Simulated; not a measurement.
# YNaS2, PBE: a self-consistent calculation at fixed positions

Program: an electronic-structure code (development build), plane waves with its own PAW datasets. The cell is a known structure type with other elements put in, then strained and with its atoms displaced. It was generated, and needn't be a real material.

## Input

Lengths are in Å, energies in eV and positions fractional. Keys for the starting density, mixing and convergence are left out.

```yaml
crystal:
  lattice:
    - [3.847293, 0.013816, 0.016122]
    - [-1.911682, 3.352545, -0.00538]
    - [0.021266, -2.234018, 6.997049]
  atoms:
    - { symbol: "Y", position: [0.499372, 0.987627, 0.487579] }
    - { symbol: Na, position: [0.964038, 0.960401, 0.004032] }
    - { symbol: S, position: [0.26047, 0.477275, 0.71302] }
    - { symbol: S, position: [0.755558, 0.548904, 0.318218] }
kpoints:
  mp_grid: { grid: [5, 6, 3], shift: [0.5, 0.5, 0.5] }
magnetization:
  spin_polarized: false
scf:
  occupations: { method: gaussian, width: 0.1569 }
  lower_state_search: "off"
hamiltonian:
  pseudopotentials: { kind: paw }
  xc: pbe
basis:
  ecutwfc: 420
```

## Result

- Free energy: -7145.9494 eV per cell, -1786.4874 eV per atom (its zero depends on the PAW datasets)
- Energy extrapolated to zero smearing: -7145.9494 eV per cell
- Valence electrons: 32
- k-points at the start of the run: 45
- Spin: not polarised

Electrons near each atom are the smooth valence density's integral over a sphere (radii in Å: Y 1.40, Na 1.40, S 1.32). The spheres may overlap, only waves up to 11 Å⁻¹ are summed, and the values aren't ionic charges.

| Atom | Electrons |
|---|---|
| Y 1 | 9.08 |
| Na 2 | 8.19 |
| S 3 | 5.40 |
| S 4 | 5.58 |

Long-wave Fourier components of the smooth valence density, as its integral over the cell times exp(-iG·r), in electrons:

| h k l | d, Å | Re | Im |
|---|---|---|---|
| 0 0 1 | 6.999 | -4.38 | -0.51 |
| 0 0 2 | 3.499 | 7.82 | 1.68 |
| 0 1 -1 | 3.316 | 1.49 | 1.87 |
| 1 0 0 | 3.311 | 0.80 | 1.55 |
| 1 -1 0 | 3.284 | 2.64 | 0.30 |
| 0 1 0 | 3.201 | 6.38 | 2.62 |
| 1 0 -1 | 3.183 | 6.58 | 1.01 |
| 1 -1 1 | 3.179 | 6.47 | 0.08 |
| 1 0 1 | 2.834 | 15.9 | 1.01 |
| 0 1 -2 | 2.828 | 15.5 | 2.04 |
| 1 -1 -1 | 2.803 | 15.2 | -0.17 |
| 0 1 1 | 2.625 | 3.85 | 0.33 |
| 1 -1 2 | 2.617 | 3.47 | -1.08 |
| 1 0 -2 | 2.608 | 4.16 | 2.74 |

This state isn't known to be the ground state.
